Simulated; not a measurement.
# CuNaS2, B3LYP: a self-consistent calculation at fixed positions

Program: an electronic-structure code (development build), plane waves with its own PAW datasets. The cell is a known structure type with other elements put in, at an estimated volume. It was generated, and needn't be a real material.

## Input

Lengths are in Å, energies in eV and positions fractional. Keys for the starting density, mixing and convergence are left out.

```yaml
crystal:
  lattice:
    - [1.7476507, 3.02701848, 0.0]
    - [-1.7476507, 3.02701848, 0.0]
    - [-1.7476507, 1.00900312, 6.9120131]
  atoms:
    - { symbol: Cu, position: [0.0, 0.0, 0.0], spin: 1.0 }
    - { symbol: Na, position: [0.5, 0.0, 0.5] }
    - { symbol: S, position: [0.274, 0.452, 0.822] }
    - { symbol: S, position: [0.726, 0.548, 0.178] }
kpoints:
  mp_grid: { grid: [6, 6, 3], shift: [0, 0, 0] }
magnetization:
  spin_polarized: true
scf:
  occupations: { method: fermi_dirac, width: 0.0185 }
hamiltonian:
  pseudopotentials: { kind: paw }
  xc: b3lyp
basis:
  ecutwfc: 420
```

## Result

- Free energy: -9936.7277 eV per cell, -2484.1819 eV per atom (its zero depends on the PAW datasets)
- Energy extrapolated to zero smearing: -9936.7277 eV per cell
- Valence electrons: 40
- k-points at the start of the run: 34
- Spin: collinear
- Total spin moment of the cell: about -2.0 μB

Electrons near each atom are the smooth valence density's integral over a sphere (radii in Å: Cu 1.40, Na 1.40, S 1.32). The spheres may overlap, only waves up to 11 Å⁻¹ are summed, and the values aren't ionic charges. The spin moments are the program's own, from other spheres that don't overlap.

| Atom | Electrons | Spin moment, μB |
|---|---|---|
| Cu 1 | 18.80 | -0.62 |
| Na 2 | 8.20 | -0.03 |
| S 3 | 5.36 | -0.47 |
| S 4 | 5.36 | -0.47 |

Long-wave Fourier components of the smooth valence density, as its integral over the cell times exp(-iG·r), in electrons:

| h k l | d, Å | Re | Im |
|---|---|---|---|
| 0 0 1 | 6.912 | 14.2 | 0.00 |
| 0 0 2 | 3.456 | 18.2 | 0.00 |
| 1 0 0 | 2.995 | 7.07 | 0.00 |
| 0 1 1 | 2.995 | 7.07 | 0.00 |
| 1 1 0 | 2.995 | 7.07 | 0.00 |
| 1 0 -1 | 2.906 | 16.0 | 0.00 |
| 1 1 1 | 2.906 | 16.1 | 0.00 |
| 0 1 0 | 2.906 | 16.0 | 0.00 |
| 1 0 1 | 2.614 | 23.2 | 0.00 |
| 0 1 2 | 2.614 | 23.2 | 0.00 |
| 1 1 -1 | 2.614 | 23.2 | 0.00 |
| 1 0 -2 | 2.445 | 4.70 | 0.00 |
| 0 1 -1 | 2.445 | 4.70 | 0.00 |
| 1 1 2 | 2.445 | 4.71 | 0.00 |

This state isn't known to be the ground state.
